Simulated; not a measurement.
# Pu, PBEsol with spin-orbit coupling: a self-consistent calculation at fixed positions

Program: an electronic-structure code (development build), plane waves with its own PAW datasets. The cell matches entry 9008481 of the Crystallography Open Database, at 1.006 times its volume per atom.

## Input

Lengths are in Å, energies in eV and positions fractional. Keys for the starting density, mixing and convergence are left out.

```yaml
crystal:
  lattice:
    - [0.0, 2.32302334, 2.32302334]
    - [2.32302334, 0.0, 2.32302334]
    - [2.32302334, 2.32302334, 0.0]
  atoms:
    - { symbol: Pu, position: [0.0, 0.0, 0.0], spin: 5, spin_axis: [-0.76623, -0.53729, 0.35242] }
kpoints:
  mp_grid: { grid: [7, 7, 7], shift: [0.0, 0.0, 0.0] }
magnetization:
  noncollinear: true
  spin_orbit: true
scf:
  occupations: { method: fermi_dirac, width: 0.0857 }
hamiltonian:
  pseudopotentials: { kind: paw_fr }
  xc: pbesol
basis:
  ecutwfc: 420
```

## Result

- Free energy: -14974.9936 eV per cell, -14974.9936 eV per atom (its zero depends on the PAW datasets)
- Energy extrapolated to zero smearing: -14974.9357 eV per cell
- Valence electrons: 16
- k-points at the start of the run: 172
- Spin: spinor wavefunctions
- Total spin moment of the cell: about (-2.6, -2.6, 2.6) μB

Electrons near each atom are the smooth valence density's integral over a sphere (radii in Å: Pu 1.40). The spheres may overlap, only waves up to 11 Å⁻¹ are summed, and the values aren't ionic charges. The spin moments are the program's own, under a smooth weight round each atom that overlaps its neighbours', so an atom can show some of a neighbour's spin and they needn't add up to the total.

| Atom | Electrons | Spin moment (x, y, z), μB |
|---|---|---|
| Pu 1 | 13.42 | -2.12, -2.10, 2.09 |

Long-wave Fourier components of the smooth valence density, as the integral over the cell of the density times exp(-iG·r), in electrons:

| h k l | d, Å | Re | Im |
|---|---|---|---|
| 0 0 1 | 2.682 | 6.24 | 0.00 |
| 0 1 0 | 2.682 | 6.26 | 0.00 |
| 1 0 0 | 2.682 | 6.26 | 0.00 |
| 1 1 1 | 2.682 | 6.26 | 0.00 |
| 0 1 1 | 2.323 | 4.83 | 0.00 |
| 1 0 1 | 2.323 | 4.83 | 0.00 |
| 1 1 0 | 2.323 | 4.83 | 0.00 |
| 0 1 -1 | 1.643 | 1.82 | 0.00 |
| 1 0 -1 | 1.643 | 1.82 | 0.00 |
| 1 1 2 | 1.643 | 1.82 | 0.00 |
| 1 2 1 | 1.643 | 1.85 | 0.00 |
| 1 -1 0 | 1.643 | 1.85 | 0.00 |
| 2 1 1 | 1.643 | 1.85 | 0.00 |
| 0 1 2 | 1.401 | 0.70 | 0.00 |

This state isn't known to be the ground state. An open f shell has many self-consistent states, and a run often ends in a higher one.
